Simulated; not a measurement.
# Ge3Au3Ag3, PBE: a self-consistent calculation at fixed positions

Program: an electronic-structure code (development build), plane waves with its own PAW datasets. The cell is a known structure type with other elements put in, then strained and with its atoms displaced. It was generated, and needn't be a real material.

## Input

Lengths are in Å, energies in eV and positions fractional. Keys for the starting density, mixing and convergence are left out.

```yaml
crystal:
  lattice:
    - [7.015983, 0.134226, 0.054636]
    - [-3.391748, 6.027658, 0.159329]
    - [0.032063, 0.126478, 4.067892]
  atoms:
    - { symbol: Ge, position: [0.018287, 0.00939, 0.996796] }
    - { symbol: Au, position: [0.547613, 0.997156, 0.032234] }
    - { symbol: Au, position: [0.422802, 0.41821, 0.0235] }
    - { symbol: Au, position: [0.994298, 0.568679, 0.990109] }
    - { symbol: Ge, position: [0.337453, 0.662578, 0.487824] }
    - { symbol: Ge, position: [0.672435, 0.350677, 0.550129] }
    - { symbol: Ag, position: [0.255136, 0.006465, 0.497282] }
    - { symbol: Ag, position: [0.758494, 0.750174, 0.503136] }
    - { symbol: Ag, position: [0.007982, 0.254826, 0.523112] }
kpoints:
  mp_grid: { grid: [3, 3, 5], shift: [0.5, 0.0, 0.5] }
magnetization:
  spin_polarized: false
scf:
  occupations: { method: fermi_dirac, width: 0.0156 }
  lower_state_search: "off"
hamiltonian:
  pseudopotentials: { kind: paw }
  xc: pbe
basis:
  ecutwfc: 420
```

## Result

- Free energy: -75102.8048 eV per cell, -8344.7561 eV per atom (its zero depends on the PAW datasets)
- Energy extrapolated to zero smearing: -75102.8033 eV per cell
- Valence electrons: 156
- k-points at the start of the run: 23
- Spin: not polarised

Electrons near each atom are the smooth valence density's integral over a sphere (radii in Å: Ge 1.40, Au 1.40, Ag 1.40). The spheres may overlap, only waves up to 11 Å⁻¹ are summed, and the values aren't ionic charges.

| Atom | Electrons |
|---|---|
| Ge 1 | 12.86 |
| Au 2 | 17.73 |
| Au 3 | 17.72 |
| Au 4 | 17.71 |
| Ge 5 | 12.77 |
| Ge 6 | 12.79 |
| Ag 7 | 18.13 |
| Ag 8 | 18.07 |
| Ag 9 | 18.11 |

Long-wave Fourier components of the smooth valence density, as its integral over the cell times exp(-iG·r), in electrons:

| h k l | d, Å | Re | Im |
|---|---|---|---|
| 1 0 0 | 6.176 | 3.28 | -4.19 |
| 0 1 0 | 6.083 | 1.99 | -1.76 |
| 1 -1 0 | 5.979 | 4.65 | -4.49 |
| 0 0 1 | 4.062 | -12.5 | 0.90 |
| 1 1 0 | 3.569 | -2.89 | -10.5 |
| 2 -1 0 | 3.506 | 6.96 | 6.02 |
| 0 1 1 | 3.478 | 1.56 | -5.02 |
| 1 0 1 | 3.463 | -8.35 | 4.02 |
| 1 -2 0 | 3.455 | 1.56 | -5.31 |
| 1 -1 -1 | 3.389 | -8.12 | -1.61 |
| 1 -1 1 | 3.332 | -3.10 | -2.90 |
| 1 0 -1 | 3.328 | -0.16 | -8.15 |
| 0 1 -1 | 3.286 | -5.61 | 1.51 |
| 2 0 0 | 3.088 | 15.4 | 3.30 |

This state isn't known to be the ground state.
